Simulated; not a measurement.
# CaSb5Cd2, PBE: a self-consistent calculation at fixed positions

Program: an electronic-structure code (development build), plane waves with its own PAW datasets. The system is an isolated atom, molecule or cluster in a periodic box.

## Input

Lengths are in Å, energies in eV and positions fractional. Keys for the starting density, mixing and convergence are left out.

```yaml
crystal:
  lattice:
    - [15.183496, 0.0, 0.0]
    - [0.0, 17.294446, 0.0]
    - [0.0, 0.0, 16.158935]
  atoms:
    - { symbol: Ca, position: [0.523684818, 0.491800061, 0.498523843] }
    - { symbol: Sb, position: [0.462951067, 0.316296684, 0.464422871] }
    - { symbol: Sb, position: [0.588267584, 0.666464408, 0.536982454] }
    - { symbol: Sb, position: [0.360271182, 0.512641095, 0.62445951] }
    - { symbol: Cd, position: [0.503079102, 0.683703316, 0.374948269] }
    - { symbol: Cd, position: [0.595529668, 0.334598485, 0.348383251] }
    - { symbol: Sb, position: [0.639728818, 0.442058662, 0.661476689] }
    - { symbol: Sb, position: [0.409380326, 0.543715639, 0.338523311] }
kpoints:
  mp_grid: { grid: [1, 1, 1], shift: [0.0, 0.0, 0.0] }
magnetization:
  spin_polarized: false
scf:
  occupations: { method: gaussian, width: 0.0556 }
  lower_state_search: "off"
hamiltonian:
  pseudopotentials: { kind: paw }
  xc: pbe
basis:
  ecutwfc: 420
```

## Result

- Free energy: -50737.4648 eV per cell, -6342.1831 eV per atom (its zero depends on the PAW datasets)
- Energy extrapolated to zero smearing: -50737.4243 eV per cell
- Valence electrons: 125
- k-points at the start of the run: 1
- Spin: not polarised

Electrons near each atom are the smooth valence density's integral over a sphere (radii in Å: Ca 1.40, Sb 1.40, Cd 1.40). The spheres may overlap, only waves up to 11 Å⁻¹ are summed, and the values aren't ionic charges.

| Atom | Electrons |
|---|---|
| Ca 1 | 8.40 |
| Sb 2 | 12.90 |
| Sb 3 | 12.88 |
| Sb 4 | 12.80 |
| Cd 5 | 18.61 |
| Cd 6 | 18.60 |
| Sb 7 | 12.81 |
| Sb 8 | 12.91 |

Long-wave Fourier components of the smooth valence density, as its integral over the cell times exp(-iG·r), in electrons:

| h k l | d, Å | Re | Im |
|---|---|---|---|
| 0 1 0 | 17.294 | -83.5 | -0.20 |
| 0 0 1 | 16.159 | -89.4 | -19.4 |
| 1 0 0 | 15.184 | -103 | 9.17 |
| 0 1 1 | 11.807 | 57.9 | 1.67 |
| 0 1 -1 | 11.807 | 57.9 | -5.30 |
| 1 1 0 | 11.410 | 72.7 | -3.26 |
| 1 -1 0 | 11.410 | 59.9 | 0.69 |
| 1 0 1 | 11.065 | 73.6 | 16.9 |
| 1 0 -1 | 11.065 | 76.9 | -28.8 |
| 1 1 1 | 9.321 | -44.0 | -10.9 |
| 1 1 -1 | 9.321 | -49.7 | 17.1 |
| 1 -1 1 | 9.321 | -42.4 | -3.75 |
| 1 -1 -1 | 9.321 | -52.2 | 0.57 |
| 0 2 0 | 8.647 | 6.86 | 1.28 |

This state isn't known to be the ground state.
